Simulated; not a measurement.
# O12Tl12F4C4, r2SCAN: a self-consistent calculation at fixed positions

Program: an electronic-structure code (development build), plane waves with its own PAW datasets. The cell is disordered. It was generated, and needn't be a real material.

## Input

Lengths are in Å, energies in eV and positions fractional. Keys for the starting density, mixing and convergence are left out.

```yaml
crystal:
  lattice:
    - [7.375484, -1.875733, -0.310391]
    - [-1.289202, 9.444943, 2.554296]
    - [-2.534038, 0.710898, 9.093459]
  atoms:
    - { symbol: O, position: [0.093457, 0.437478, 0.82479] }
    - { symbol: O, position: [0.203518, 0.028721, 0.46911] }
    - { symbol: O, position: [0.629871, 0.005373, 0.557955] }
    - { symbol: O, position: [0.860334, 0.457396, 0.365687] }
    - { symbol: O, position: [0.32694, 0.015096, 0.306311] }
    - { symbol: O, position: [0.951712, 0.851011, 0.602173] }
    - { symbol: O, position: [0.190121, 0.444688, 0.507209] }
    - { symbol: O, position: [0.702356, 0.661777, 0.753319] }
    - { symbol: O, position: [0.027002, 0.598962, 0.19796] }
    - { symbol: O, position: [0.089339, 0.607565, 0.901367] }
    - { symbol: O, position: [0.624148, 0.029029, 0.293433] }
    - { symbol: O, position: [0.932171, 0.737803, 0.258339] }
    - { symbol: Tl, position: [0.659202, 0.560355, 0.046935] }
    - { symbol: Tl, position: [0.006041, 0.845914, 0.898701] }
    - { symbol: Tl, position: [0.139182, 0.16936, 0.969258] }
    - { symbol: Tl, position: [0.060185, 0.642745, 0.558382] }
    - { symbol: Tl, position: [0.382572, 0.915736, 0.757458] }
    - { symbol: Tl, position: [0.738154, 0.921447, 0.061897] }
    - { symbol: Tl, position: [0.704949, 0.262305, 0.940866] }
    - { symbol: Tl, position: [0.614495, 0.464063, 0.585715] }
    - { symbol: F, position: [0.777734, 0.017923, 0.776427] }
    - { symbol: F, position: [0.957645, 0.141664, 0.191496] }
    - { symbol: F, position: [0.764439, 0.315997, 0.208458] }
    - { symbol: F, position: [0.438356, 0.666306, 0.763696] }
    - { symbol: C, position: [0.214185, 0.839513, 0.193258] }
    - { symbol: C, position: [0.02948, 0.415672, 0.119288] }
    - { symbol: C, position: [0.646504, 0.187561, 0.642561] }
    - { symbol: C, position: [0.349979, 0.439225, 0.74796] }
    - { symbol: Tl, position: [0.961564, 0.172374, 0.460459] }
    - { symbol: Tl, position: [0.36909, 0.650976, 0.153742] }
    - { symbol: Tl, position: [0.34476, 0.298496, 0.274648] }
    - { symbol: Tl, position: [0.470217, 0.754858, 0.468001] }
kpoints:
  mp_grid: { grid: [3, 2, 2], shift: [0.0, 0.0, 0.0] }
magnetization:
  spin_polarized: false
scf:
  occupations: { method: fermi_dirac, width: 0.1238 }
  lower_state_search: "off"
hamiltonian:
  pseudopotentials: { kind: paw }
  xc: r2scan
basis:
  ecutwfc: 500
```

## Result

- Free energy: -148504.0700 eV per cell, -4640.7522 eV per atom (its zero depends on the PAW datasets)
- Energy extrapolated to zero smearing: -148503.5579 eV per cell
- Valence electrons: 272
- k-points at the start of the run: 8
- Spin: not polarised

Electrons near each atom are the smooth valence density's integral over a sphere (radii in Å: O 0.95, Tl 1.40, F 0.96, C 1.06). The spheres may overlap, only waves up to 11 Å⁻¹ are summed, and the values aren't ionic charges.

| Atom | Electrons |
|---|---|
| O 1 | 5.29 |
| O 2 | 5.27 |
| O 3 | 5.28 |
| O 4 | 5.23 |
| O 5 | 5.23 |
| O 6 | 5.26 |
| O 7 | 5.29 |
| O 8 | 5.32 |
| O 9 | 5.29 |
| O 10 | 5.29 |
| O 11 | 5.25 |
| O 12 | 5.32 |
| Tl 13 | 11.14 |
| Tl 14 | 11.13 |
| Tl 15 | 11.14 |
| Tl 16 | 11.04 |
| Tl 17 | 11.13 |
| Tl 18 | 11.18 |
| Tl 19 | 11.12 |
| Tl 20 | 11.15 |
| F 21 | 6.62 |
| F 22 | 6.65 |
| F 23 | 6.60 |
| F 24 | 6.60 |
| C 25 | 2.95 |
| C 26 | 2.92 |
| C 27 | 2.94 |
| C 28 | 2.88 |
| Tl 29 | 10.99 |
| Tl 30 | 11.21 |
| Tl 31 | 11.13 |
| Tl 32 | 11.10 |

Long-wave Fourier components of the smooth valence density, as its integral over the cell times exp(-iG·r), in electrons:

| h k l | d, Å | Re | Im |
|---|---|---|---|
| 0 1 0 | 8.818 | -3.30 | 13.9 |
| 0 0 1 | 8.646 | 2.91 | -5.46 |
| 0 1 1 | 7.224 | -19.0 | 1.71 |
| 1 0 0 | 6.906 | 11.2 | 8.79 |
| 1 -1 -1 | 6.541 | 10.6 | -0.62 |
| 1 -1 0 | 6.429 | -8.16 | 13.8 |
| 1 0 -1 | 6.061 | 13.6 | 18.6 |
| 0 1 -1 | 5.479 | 18.3 | -4.00 |
| 1 0 1 | 4.911 | 4.84 | 5.11 |
| 1 1 0 | 4.797 | 13.2 | -3.35 |
| 1 -2 -1 | 4.701 | -4.49 | 0.45 |
| 1 -1 -2 | 4.503 | 9.21 | 9.35 |
| 0 2 1 | 4.443 | -20.2 | 12.6 |
| 0 2 0 | 4.409 | 4.08 | -12.9 |

This state isn't known to be the ground state.
